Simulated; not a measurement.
# Hg3Ge2S8Sc2, r2SCAN: a self-consistent calculation at fixed positions

Program: an electronic-structure code (development build), plane waves with its own PAW datasets. The cell is a known structure type with other elements put in, then strained and with its atoms displaced. It was generated, and needn't be a real material.

## Input

Lengths are in Å, energies in eV and positions fractional. Keys for the starting density, mixing and convergence are left out.

```yaml
crystal:
  lattice:
    - [4.839913, 4.161233, 0.084009]
    - [4.771632, -4.082875, -0.088444]
    - [0.787066, -0.192297, -9.571958]
  atoms:
    - { symbol: Hg, position: [0.640418, 0.36082, 0.486752] }
    - { symbol: Hg, position: [0.174178, 0.813617, 0.515258] }
    - { symbol: Hg, position: [0.439931, 0.536106, 0.007773] }
    - { symbol: Ge, position: [0.092826, 0.433064, 0.26442] }
    - { symbol: Ge, position: [0.54447, 0.911419, 0.741257] }
    - { symbol: S, position: [0.222058, 0.273937, 0.463929] }
    - { symbol: S, position: [0.732525, 0.78647, 0.526183] }
    - { symbol: S, position: [0.252018, 0.268492, 0.067782] }
    - { symbol: S, position: [0.719328, 0.775372, 0.926596] }
    - { symbol: S, position: [0.780902, 0.381684, 0.267618] }
    - { symbol: S, position: [0.595516, 0.228184, 0.740371] }
    - { symbol: S, position: [0.145308, 0.769072, 0.260727] }
    - { symbol: S, position: [0.237042, 0.842368, 0.75186] }
    - { symbol: Sc, position: [0.636882, 0.926633, 0.228899] }
    - { symbol: Sc, position: [0.046848, 0.388772, 0.776558] }
kpoints:
  mp_grid: { grid: [3, 3, 2], shift: [0.0, 0.0, 0.0] }
magnetization:
  spin_polarized: false
scf:
  occupations: { method: fermi_dirac }
  lower_state_search: "off"
hamiltonian:
  pseudopotentials: { kind: paw }
  xc: r2scan
basis:
  ecutwfc: 500
```

## Result

- Free energy: -61618.8778 eV per cell, -4107.9252 eV per atom (its zero depends on the PAW datasets)
- Energy extrapolated to zero smearing: -61618.6277 eV per cell
- Valence electrons: 158
- k-points at the start of the run: 10
- Spin: not polarised

Electrons near each atom are the smooth valence density's integral over a sphere (radii in Å: Hg 1.40, Ge 1.40, S 1.32, Sc 1.40). The spheres may overlap, only waves up to 11 Å⁻¹ are summed, and the values aren't ionic charges.

| Atom | Electrons |
|---|---|
| Hg 1 | 18.69 |
| Hg 2 | 18.64 |
| Hg 3 | 18.69 |
| Ge 4 | 13.56 |
| Ge 5 | 13.67 |
| S 6 | 5.33 |
| S 7 | 5.23 |
| S 8 | 5.43 |
| S 9 | 5.35 |
| S 10 | 5.64 |
| S 11 | 5.49 |
| S 12 | 5.36 |
| S 13 | 5.55 |
| Sc 14 | 9.14 |
| Sc 15 | 9.15 |

Long-wave Fourier components of the smooth valence density, as its integral over the cell times exp(-iG·r), in electrons:

| h k l | d, Å | Re | Im |
|---|---|---|---|
| 0 0 1 | 9.565 | -19.9 | -0.83 |
| 1 0 0 | 6.308 | -18.7 | -8.99 |
| 0 1 0 | 6.185 | -20.2 | 7.16 |
| 0 1 1 | 5.407 | -19.6 | 17.4 |
| 1 0 1 | 5.322 | -15.1 | -17.4 |
| 1 0 -1 | 5.212 | -11.8 | 9.04 |
| 0 1 -1 | 5.004 | -3.77 | -14.7 |
| 1 1 0 | 4.789 | 5.07 | 3.44 |
| 0 0 2 | 4.783 | 5.99 | 1.24 |
| 1 1 1 | 4.432 | -8.07 | 0.77 |
| 1 1 -1 | 4.147 | -23.6 | 1.42 |
| 1 -1 0 | 4.119 | -16.1 | 7.43 |
| 0 1 2 | 3.949 | -13.2 | -3.13 |
| 1 0 2 | 3.853 | -21.6 | -1.16 |

This state isn't known to be the ground state.
